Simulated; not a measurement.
# Tl2Ti2P2S10, PBE: a self-consistent calculation at fixed positions

Program: an electronic-structure code (development build), plane waves with its own PAW datasets. The cell is a slab in vacuum. It was generated, and needn't be a real material.

## Input

Lengths are in Å, energies in eV and positions fractional. Keys for the starting density, mixing and convergence are left out.

```yaml
crystal:
  lattice:
    - [7.069168, 0.0, 0.0]
    - [-2.893007, 9.854789, 0.0]
    - [0.0, 0.0, 13.430257]
  atoms:
    - { symbol: Tl, position: [0.391921, 0.765981, 0.285327] }
    - { symbol: Tl, position: [0.718051, 0.536593, 0.107158] }
    - { symbol: Ti, position: [0.327309, 0.149626, 0.193854] }
    - { symbol: Ti, position: [0.771825, 0.146367, 0.19084] }
    - { symbol: P, position: [0.150645, 0.408749, 0.175134] }
    - { symbol: P, position: [0.949586, 0.888412, 0.213865] }
    - { symbol: S, position: [0.086273, 0.243533, 0.085568] }
    - { symbol: S, position: [0.023144, 0.058152, 0.30071] }
    - { symbol: S, position: [0.564082, 0.193219, 0.078271] }
    - { symbol: S, position: [0.538398, 0.106135, 0.311212] }
    - { symbol: S, position: [0.380665, 0.373929, 0.259319] }
    - { symbol: S, position: [0.727651, 0.920969, 0.130187] }
    - { symbol: S, position: [0.197977, 0.927369, 0.127509] }
    - { symbol: S, position: [0.899943, 0.371888, 0.261031] }
    - { symbol: S, position: [0.204878, 0.585922, 0.10518] }
    - { symbol: S, position: [0.890601, 0.715316, 0.283314] }
kpoints:
  mp_grid: { grid: [3, 2, 1], shift: [0.5, 0.0, 0.0] }
magnetization:
  spin_polarized: false
scf:
  occupations: { method: fermi_dirac }
  lower_state_search: "off"
hamiltonian:
  pseudopotentials: { kind: paw }
  xc: pbe
basis:
  ecutwfc: 420
```

## Result

- Free energy: -38430.7498 eV per cell, -2401.9219 eV per atom (its zero depends on the PAW datasets)
- Energy extrapolated to zero smearing: -38430.7489 eV per cell
- Valence electrons: 120
- k-points at the start of the run: 4
- Spin: not polarised

Electrons near each atom are the smooth valence density's integral over a sphere (radii in Å: Tl 1.40, Ti 1.40, P 1.39, S 1.32). The spheres may overlap, only waves up to 11 Å⁻¹ are summed, and the values aren't ionic charges.

| Atom | Electrons |
|---|---|
| Tl 1 | 11.11 |
| Tl 2 | 11.12 |
| Ti 3 | 11.23 |
| Ti 4 | 11.19 |
| P 5 | 5.68 |
| P 6 | 5.84 |
| S 7 | 5.51 |
| S 8 | 5.51 |
| S 9 | 5.42 |
| S 10 | 5.38 |
| S 11 | 5.44 |
| S 12 | 5.50 |
| S 13 | 5.49 |
| S 14 | 5.46 |
| S 15 | 5.43 |
| S 16 | 5.49 |

Long-wave Fourier components of the smooth valence density, as its integral over the cell times exp(-iG·r), in electrons:

| h k l | d, Å | Re | Im |
|---|---|---|---|
| 0 0 1 | 13.430 | 35.0 | -95.9 |
| 0 1 0 | 9.855 | 10.5 | -13.7 |
| 0 1 1 | 7.945 | -13.1 | -20.6 |
| 0 1 -1 | 7.945 | 7.09 | 2.10 |
| 1 0 0 | 6.783 | -1.81 | 0.97 |
| 0 0 2 | 6.715 | -45.8 | -38.9 |
| 1 -1 0 | 6.509 | -3.18 | -2.87 |
| 1 0 1 | 6.055 | 0.85 | 5.61 |
| 1 0 -1 | 6.055 | 2.19 | 2.58 |
| 1 -1 1 | 5.857 | 0.91 | -1.45 |
| 1 -1 -1 | 5.857 | 2.48 | -7.25 |
| 0 1 2 | 5.549 | -24.4 | 5.50 |
| 0 1 -2 | 5.549 | 0.42 | 2.10 |
| 1 1 0 | 4.971 | -0.54 | -1.33 |

This state isn't known to be the ground state.
